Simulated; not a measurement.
# Ca2Au2Bi2, PBE: a self-consistent calculation at fixed positions

Program: an electronic-structure code (development build), plane waves with its own PAW datasets. The cell is strained, with displaced atoms. It was generated, and needn't be a real material.

## Input

Lengths are in Å, energies in eV and positions fractional. Keys for the starting density, mixing and convergence are left out.

```yaml
crystal:
  lattice:
    - [-6.72428, 3.492472, 3.425144]
    - [3.390591, 0.003581, 3.478466]
    - [3.350536, 3.425627, 0.043636]
  atoms:
    - { symbol: Ca, position: [0.990782, 0.990342, 0.004278] }
    - { symbol: Ca, position: [0.492953, 0.494921, 0.4921] }
    - { symbol: Au, position: [0.12915, 0.376642, 0.37053] }
    - { symbol: Au, position: [0.623466, 0.873989, 0.861665] }
    - { symbol: Bi, position: [0.247802, 0.758734, 0.756529] }
    - { symbol: Bi, position: [0.750782, 0.242755, 0.265979] }
kpoints:
  mp_grid: { grid: [3, 4, 5], shift: [0.0, 0.0, 0.0] }
magnetization:
  spin_polarized: false
scf:
  occupations: { method: fermi_dirac }
  lower_state_search: "off"
hamiltonian:
  pseudopotentials: { kind: paw }
  xc: pbe
basis:
  ecutwfc: 420
```

## Result

- Free energy: -54729.6755 eV per cell, -9121.6126 eV per atom (its zero depends on the PAW datasets)
- Energy extrapolated to zero smearing: -54729.6604 eV per cell
- Valence electrons: 88
- k-points at the start of the run: 31
- Spin: not polarised

Electrons near each atom are the smooth valence density's integral over a sphere (radii in Å: Ca 1.40, Au 1.40, Bi 1.40). The spheres may overlap, only waves up to 11 Å⁻¹ are summed, and the values aren't ionic charges.

| Atom | Electrons |
|---|---|
| Ca 1 | 8.50 |
| Ca 2 | 8.51 |
| Au 3 | 17.93 |
| Au 4 | 17.93 |
| Bi 5 | 12.92 |
| Bi 6 | 12.92 |

Long-wave Fourier components of the smooth valence density, as the integral over the cell of the density times exp(-iG·r), in electrons:

| h k l | d, Å | Re | Im |
|---|---|---|---|
| 1 0 0 | 7.914 | -0.20 | -0.32 |
| 0 1 0 | 4.161 | 0.86 | 0.37 |
| 0 0 1 | 4.114 | -1.21 | 0.04 |
| 1 -1 -1 | 4.086 | -0.26 | -0.02 |
| 0 1 1 | 3.970 | -8.11 | 30.9 |
| 1 -1 0 | 3.966 | -6.39 | 28.5 |
| 2 0 0 | 3.957 | -7.15 | -27.3 |
| 1 0 -1 | 3.903 | -4.66 | 27.3 |
| 1 1 0 | 3.454 | 4.38 | 1.48 |
| 1 0 1 | 3.441 | 4.39 | -1.65 |
| 2 -1 -1 | 3.366 | 4.22 | 3.85 |
| 1 1 1 | 3.179 | 1.19 | -1.12 |
| 2 -1 0 | 3.141 | -0.68 | -0.50 |
| 2 0 -1 | 3.099 | 0.25 | 0.46 |

This state isn't known to be the ground state.
